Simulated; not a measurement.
# Ru3Zr3Si3, r2SCAN: a self-consistent calculation at fixed positions

Program: an electronic-structure code (development build), plane waves with its own PAW datasets. The cell matches entry 1527597 of the Crystallography Open Database, at 1.025 times its volume per atom.

## Input

Lengths are in Å, energies in eV and positions fractional. Keys for the starting density, mixing and convergence are left out.

```yaml
crystal:
  lattice:
    - [3.369147, 5.835533, 0.0]
    - [-3.369147, 5.835533, 0.0]
    - [0.0, 0.0, 3.701636]
  atoms:
    - { symbol: Ru, position: [0.248, 0.752, 0.0] }
    - { symbol: Ru, position: [0.752, 0.0, 0.0] }
    - { symbol: Ru, position: [0.0, 0.248, 0.0] }
    - { symbol: Zr, position: [0.58, 0.42, 0.5] }
    - { symbol: Zr, position: [0.42, 0.0, 0.5] }
    - { symbol: Zr, position: [0.0, 0.58, 0.5] }
    - { symbol: Si, position: [0.0, 0.0, 0.5] }
    - { symbol: Si, position: [0.3333, 0.3334, 0.0] }
    - { symbol: Si, position: [0.6667, 0.6666, 0.0] }
kpoints:
  mp_grid: { grid: [3, 3, 5], shift: [0.0, 0.0, 0.0] }
magnetization:
  spin_polarized: false
scf:
  occupations: { method: tetrahedron }
  lower_state_search: "off"
hamiltonian:
  pseudopotentials: { kind: paw }
  xc: r2scan
basis:
  ecutwfc: 500
```

## Result

- Free energy: -32183.1867 eV per cell, -3575.9096 eV per atom (its zero depends on the PAW datasets)
- Valence electrons: 96
- k-points at the start of the run: 12
- Spin: not polarised

Electrons near each atom are the smooth valence density's integral over a sphere (radii in Å: Ru 1.40, Zr 1.40, Si 1.40). The spheres may overlap, only waves up to 11 Å⁻¹ are summed, and the values aren't ionic charges.

| Atom | Electrons |
|---|---|
| Ru 1 | 15.31 |
| Ru 2 | 15.31 |
| Ru 3 | 15.31 |
| Zr 4 | 10.05 |
| Zr 5 | 10.05 |
| Zr 6 | 10.05 |
| Si 7 | 3.91 |
| Si 8 | 3.80 |
| Si 9 | 3.80 |

Long-wave Fourier components of the smooth valence density, as its integral over the cell times exp(-iG·r), in electrons:

| h k l | d, Å | Re | Im |
|---|---|---|---|
| 0 1 0 | 5.835 | 6.92 | 0.00 |
| 1 0 0 | 5.835 | 6.92 | 0.00 |
| 1 1 0 | 5.835 | 6.92 | 0.00 |
| 0 0 1 | 3.702 | 14.0 | 0.00 |
| 1 2 0 | 3.369 | -14.1 | 9.05 |
| 1 -1 0 | 3.369 | -14.1 | 9.05 |
| 2 1 0 | 3.369 | -14.1 | -9.05 |
| 0 1 1 | 3.126 | 12.5 | 0.00 |
| 0 1 -1 | 3.126 | 12.5 | 0.00 |
| 1 0 1 | 3.126 | 12.5 | 0.00 |
| 1 0 -1 | 3.126 | 12.5 | 0.00 |
| 1 1 1 | 3.126 | 12.5 | 0.00 |
| 1 1 -1 | 3.126 | 12.5 | 0.00 |
| 0 2 0 | 2.918 | 2.25 | 0.00 |

This state isn't known to be the ground state.
